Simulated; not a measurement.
# Cl4Os, PBE: a self-consistent calculation at fixed positions

Program: an electronic-structure code (development build), plane waves with its own PAW datasets. The cell is strained, with displaced atoms. It was generated, and needn't be a real material.

## Input

Lengths are in Å, energies in eV and positions fractional. Keys for the starting density, mixing and convergence are left out.

```yaml
crystal:
  lattice:
    - [3.981862, 4.055645, -0.062427]
    - [4.089885, -4.158518, -0.01705]
    - [0.035684, 0.019402, -3.338447]
  atoms:
    - { symbol: Cl, position: [0.183777, 0.808604, 0.517918] }
    - { symbol: Cl, position: [0.823695, 0.192017, 0.492181] }
    - { symbol: Os, position: [0.998643, 0.994242, 0.987149] }
    - { symbol: Cl, position: [0.292127, 0.277417, 0.013358] }
    - { symbol: Cl, position: [0.713648, 0.699331, 0.000242] }
kpoints:
  mp_grid: { grid: [3, 3, 5], shift: [0.0, 0.5, 0.0] }
magnetization:
  spin_polarized: false
scf:
  occupations: { method: fermi_dirac }
  lower_state_search: "off"
hamiltonian:
  pseudopotentials: { kind: paw }
  xc: pbe
basis:
  ecutwfc: 420
```

## Result

- Free energy: -15703.7374 eV per cell, -3140.7475 eV per atom (its zero depends on the PAW datasets)
- Energy extrapolated to zero smearing: -15703.6561 eV per cell
- Valence electrons: 44
- k-points at the start of the run: 23
- Spin: not polarised

Electrons near each atom are the smooth valence density's integral over a sphere (radii in Å: Cl 1.28, Os 1.40). The spheres may overlap, only waves up to 11 Å⁻¹ are summed, and the values aren't ionic charges.

| Atom | Electrons |
|---|---|
| Cl 1 | 6.44 |
| Cl 2 | 6.41 |
| Os 3 | 15.21 |
| Cl 4 | 6.20 |
| Cl 5 | 6.19 |

Long-wave Fourier components of the smooth valence density, as its integral over the cell times exp(-iG·r), in electrons:

| h k l | d, Å | Re | Im |
|---|---|---|---|
| 0 1 0 | 5.832 | 14.7 | 0.27 |
| 1 0 0 | 5.682 | 15.3 | 0.05 |
| 1 -1 0 | 4.106 | 14.5 | -1.05 |
| 1 1 0 | 4.034 | 12.2 | -0.19 |
| 0 0 1 | 3.338 | 9.87 | 0.73 |
| 0 2 0 | 2.916 | -1.95 | -0.22 |
| 1 0 1 | 2.907 | 4.51 | 1.02 |
| 0 1 1 | 2.905 | 3.94 | 1.06 |
| 0 1 -1 | 2.889 | 5.51 | -0.59 |
| 1 0 -1 | 2.850 | 4.03 | -0.68 |
| 2 0 0 | 2.841 | -1.11 | 0.53 |
| 1 -2 0 | 2.613 | 1.30 | -0.19 |
| 1 -1 1 | 2.605 | 17.2 | -0.54 |
| 1 1 1 | 2.598 | -2.66 | 1.23 |

This state isn't known to be the ground state.
